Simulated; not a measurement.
# RhF6O2, PBE +U: a self-consistent calculation at fixed positions

Program: an electronic-structure code (development build), plane waves with its own PAW datasets. The cell matches entry 4343836 of the Crystallography Open Database, at 1.034 times its volume per atom.

## Input

Lengths are in Å, energies in eV and positions fractional. Keys for the starting density, mixing and convergence are left out.

```yaml
crystal:
  lattice:
    - [4.966694, 0.0, 0.0]
    - [1.060289, 4.906529, 0.0]
    - [0.030173, 1.001863, 4.925195]
  atoms:
    - { symbol: Rh, position: [0.0, 0.0, 0.0] }
    - { symbol: F, position: [0.08929, 0.23128, 0.68493] }
    - { symbol: F, position: [0.91071, 0.76872, 0.31507] }
    - { symbol: O, position: [0.5379, 0.57518, 0.55197] }
    - { symbol: O, position: [0.4621, 0.42482, 0.44803] }
    - { symbol: F, position: [0.22848, 0.6859, 0.90448] }
    - { symbol: F, position: [0.77152, 0.3141, 0.09552] }
    - { symbol: F, position: [0.29551, 0.05159, 0.19543] }
    - { symbol: F, position: [0.70449, 0.94841, 0.80457] }
kpoints:
  mp_grid: { grid: [4, 4, 4], shift: [0.0, 0.0, 0.0] }
magnetization:
  spin_polarized: true
  magnetic_field: -47.54
scf:
  occupations: { method: fermi_dirac, width: 0.0217 }
hamiltonian:
  pseudopotentials: { kind: paw }
  xc: pbe
  hubbard:
    projectors: atomic
    sites: [{ species: Rh, l: d, u: 2.68, j: 0.54 }]
basis:
  ecutwfc: 420
```

## Result

- Free energy: -12373.8550 eV per cell, -1374.8728 eV per atom (its zero depends on the PAW datasets)
- Energy extrapolated to zero smearing: -12373.8523 eV per cell
- Valence electrons: 71
- k-points at the start of the run: 36
- Spin: collinear
- Total spin moment of the cell: about -1.0 μB

Electrons near each atom are the smooth valence density's integral over a sphere (radii in Å: Rh 1.40, F 0.96, O 0.95). The spheres may overlap, only waves up to 11 Å⁻¹ are summed, and the values aren't ionic charges. The spin moments are the program's own, from other spheres that don't overlap.

| Atom | Electrons | Spin moment, μB |
|---|---|---|
| Rh 1 | 17.30 | -1.01 |
| F 2 | 6.64 | -0.14 |
| F 3 | 6.64 | -0.14 |
| O 4 | 6.09 | 0.34 |
| O 5 | 6.09 | 0.34 |
| F 6 | 6.63 | -0.16 |
| F 7 | 6.63 | -0.16 |
| F 8 | 6.64 | -0.19 |
| F 9 | 6.64 | -0.19 |

Eigenvalues of the Hubbard occupation matrices (spin up; spin down):

- Rh 1 4d: 0.62 0.63 0.64 0.67 0.82; 0.65 0.66 0.99 0.99 0.99

Long-wave Fourier components of the smooth valence density, as its integral over the cell times exp(-iG·r), in electrons:

| h k l | d, Å | Re | Im |
|---|---|---|---|
| 0 0 1 | 4.925 | 13.7 | 0.00 |
| 1 0 0 | 4.851 | 12.6 | 0.00 |
| 0 1 0 | 4.808 | 13.0 | 0.00 |
| 1 1 0 | 3.852 | 17.5 | 0.00 |
| 0 1 1 | 3.845 | 19.1 | 0.00 |
| 1 0 -1 | 3.522 | 15.1 | 0.00 |
| 1 0 1 | 3.394 | 16.7 | 0.00 |
| 1 1 1 | 3.247 | 11.8 | 0.00 |
| 0 1 -1 | 3.142 | 17.4 | 0.00 |
| 1 -1 0 | 3.099 | 15.4 | 0.00 |
| 1 1 -1 | 2.859 | 12.1 | 0.00 |
| 1 -1 -1 | 2.824 | 11.1 | 0.00 |
| 0 0 2 | 2.463 | 3.80 | 0.00 |
| 1 -1 1 | 2.460 | -25.4 | 0.00 |

This state isn't known to be the ground state.
